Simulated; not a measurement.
# Br2Li2O4H8, PBE: a self-consistent calculation at fixed positions

Program: an electronic-structure code (development build), plane waves with its own PAW datasets. The cell is a slab in vacuum. It was generated, and needn't be a real material.

## Input

Lengths are in Å, energies in eV and positions fractional. Keys for the starting density, mixing and convergence are left out.

```yaml
crystal:
  lattice:
    - [6.438514, 0.0, 0.0]
    - [2.737332, 5.699691, 0.0]
    - [0.0, 0.0, 15.562154]
  atoms:
    - { symbol: Br, position: [0.458837, 0.159553, 0.28149] }
    - { symbol: Br, position: [0.020908, 0.74319, 0.121377] }
    - { symbol: Li, position: [0.717365, 0.391448, 0.293225] }
    - { symbol: Li, position: [0.747439, 0.493899, 0.104519] }
    - { symbol: O, position: [0.949993, 0.249641, 0.195631] }
    - { symbol: O, position: [0.512684, 0.643939, 0.205092] }
    - { symbol: O, position: [0.565285, 0.281947, 0.089018] }
    - { symbol: O, position: [0.546776, 0.705224, 0.017352] }
    - { symbol: H, position: [0.080699, 0.254645, 0.197323] }
    - { symbol: H, position: [0.389545, 0.636091, 0.209593] }
    - { symbol: H, position: [0.537702, 0.259149, 0.142499] }
    - { symbol: H, position: [0.936358, 0.618183, 0.263053] }
    - { symbol: H, position: [0.712111, 0.129473, 0.080569] }
    - { symbol: H, position: [0.408514, 0.859719, 0.025107] }
    - { symbol: H, position: [0.992776, 0.092309, 0.194698] }
    - { symbol: H, position: [0.462255, 0.829825, 0.21094] }
kpoints:
  mp_grid: { grid: [3, 3, 1], shift: [0.5, 0.5, 0.0] }
magnetization:
  spin_polarized: false
scf:
  occupations: { method: fermi_dirac }
  lower_state_search: "off"
hamiltonian:
  pseudopotentials: { kind: paw }
  xc: pbe
basis:
  ecutwfc: 420
```

## Result

- Free energy: -8372.3751 eV per cell, -523.2734 eV per atom (its zero depends on the PAW datasets)
- Energy extrapolated to zero smearing: -8372.2599 eV per cell
- Valence electrons: 52
- k-points at the start of the run: 5
- Spin: not polarised

Electrons near each atom are the smooth valence density's integral over a sphere (radii in Å: Br 1.40, Li 1.40, O 0.95, H 0.66). The spheres may overlap, only waves up to 11 Å⁻¹ are summed, and the values aren't ionic charges.

| Atom | Electrons |
|---|---|
| Br 1 | 6.06 |
| Br 2 | 5.93 |
| Li 3 | 2.69 |
| Li 4 | 3.11 |
| O 5 | 6.18 |
| O 6 | 6.07 |
| O 7 | 6.03 |
| O 8 | 5.61 |
| H 9 | 1.40 |
| H 10 | 1.54 |
| H 11 | 1.35 |
| H 12 | 0.45 |
| H 13 | 0.92 |
| H 14 | 0.97 |
| H 15 | 1.22 |
| H 16 | 0.80 |

Long-wave Fourier components of the smooth valence density, as its integral over the cell times exp(-iG·r), in electrons:

| h k l | d, Å | Re | Im |
|---|---|---|---|
| 0 0 1 | 15.562 | 23.3 | -36.9 |
| 0 0 2 | 7.781 | -10.8 | -21.8 |
| 1 0 0 | 5.804 | -12.4 | 8.52 |
| 0 1 0 | 5.700 | -6.90 | -2.06 |
| 1 0 1 | 5.438 | -0.81 | 11.1 |
| 1 0 -1 | 5.438 | -10.9 | -0.20 |
| 1 1 0 | 5.400 | 6.80 | -6.55 |
| 0 1 1 | 5.352 | -10.4 | 9.11 |
| 0 1 -1 | 5.352 | 1.05 | 0.27 |
| 0 0 3 | 5.187 | -5.97 | 0.51 |
| 1 1 1 | 5.101 | 1.68 | -8.22 |
| 1 1 -1 | 5.101 | 9.43 | 1.34 |
| 1 0 2 | 4.652 | 1.74 | 0.31 |
| 1 0 -2 | 4.652 | -7.72 | 1.76 |

This state isn't known to be the ground state.
